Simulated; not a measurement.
# Ba2Tb2F12, PBE: a self-consistent calculation at fixed positions

Program: an electronic-structure code (development build), plane waves with its own PAW datasets. The cell is strained, with displaced atoms. It was generated, and needn't be a real material.

## Input

Lengths are in Å, energies in eV and positions fractional. Keys for the starting density, mixing and convergence are left out.

```yaml
crystal:
  lattice:
    - [4.117055, 5.692907, 0.135506]
    - [3.910967, -5.553981, -0.085363]
    - [-0.035687, -0.105963, -5.688109]
  atoms:
    - { symbol: Ba, position: [0.256399, 0.757735, 0.555063] }
    - { symbol: Ba, position: [0.749512, 0.235239, 0.439812] }
    - { symbol: Tb, position: [0.267505, 0.255701, 0.007431] }
    - { symbol: Tb, position: [0.746932, 0.744375, 0.999635] }
    - { symbol: F, position: [0.451625, 0.576448, 0.812029] }
    - { symbol: F, position: [0.068843, 0.917456, 0.845172] }
    - { symbol: F, position: [0.574469, 0.438048, 0.149607] }
    - { symbol: F, position: [0.932481, 0.0634, 0.147437] }
    - { symbol: F, position: [0.677271, 0.938416, 0.757204] }
    - { symbol: F, position: [0.83792, 0.578112, 0.738402] }
    - { symbol: F, position: [0.946408, 0.670327, 0.240733] }
    - { symbol: F, position: [0.553585, 0.814583, 0.265543] }
    - { symbol: F, position: [0.317294, 0.06088, 0.252986] }
    - { symbol: F, position: [0.171115, 0.425043, 0.266204] }
    - { symbol: F, position: [0.040951, 0.313256, 0.742887] }
    - { symbol: F, position: [0.425089, 0.173307, 0.756685] }
kpoints:
  mp_grid: { grid: [3, 3, 3], shift: [0.5, 0.0, 0.0] }
magnetization:
  spin_polarized: false
scf:
  occupations: { method: fermi_dirac }
  lower_state_search: "off"
hamiltonian:
  pseudopotentials: { kind: paw }
  xc: pbe
basis:
  ecutwfc: 420
```

## Result

- Free energy: -41497.5993 eV per cell, -2593.6000 eV per atom (its zero depends on the PAW datasets)
- Energy extrapolated to zero smearing: -41496.7848 eV per cell
- Valence electrons: 142
- k-points at the start of the run: 14
- Spin: not polarised

Electrons near each atom are the smooth valence density's integral over a sphere (radii in Å: Ba 1.40, Tb 1.40, F 0.96). The spheres may overlap, only waves up to 11 Å⁻¹ are summed, and the values aren't ionic charges.

| Atom | Electrons |
|---|---|
| Ba 1 | 7.35 |
| Ba 2 | 7.33 |
| Tb 3 | 17.04 |
| Tb 4 | 17.05 |
| F 5 | 6.71 |
| F 6 | 6.67 |
| F 7 | 6.74 |
| F 8 | 6.68 |
| F 9 | 6.71 |
| F 10 | 6.66 |
| F 11 | 6.68 |
| F 12 | 6.67 |
| F 13 | 6.73 |
| F 14 | 6.66 |
| F 15 | 6.66 |
| F 16 | 6.70 |

Long-wave Fourier components of the smooth valence density, as its integral over the cell times exp(-iG·r), in electrons:

| h k l | d, Å | Re | Im |
|---|---|---|---|
| 1 0 0 | 6.641 | -1.05 | 0.46 |
| 0 1 0 | 6.423 | 0.22 | 1.41 |
| 0 0 1 | 5.685 | 31.4 | 0.12 |
| 1 -1 0 | 5.618 | 31.2 | -1.65 |
| 1 0 -1 | 4.388 | 1.31 | 1.88 |
| 0 1 1 | 4.284 | -1.40 | 0.27 |
| 1 0 1 | 4.252 | -2.79 | 1.36 |
| 0 1 -1 | 4.231 | 1.82 | -0.46 |
| 1 -1 -1 | 4.074 | 45.9 | -4.18 |
| 1 1 0 | 4.012 | -29.4 | -1.16 |
| 1 -1 1 | 3.922 | 45.3 | -4.06 |
| 2 -1 0 | 3.441 | -6.68 | -0.65 |
| 1 -2 0 | 3.349 | -2.65 | 0.35 |
| 2 0 0 | 3.321 | -12.4 | 2.98 |

This state isn't known to be the ground state.
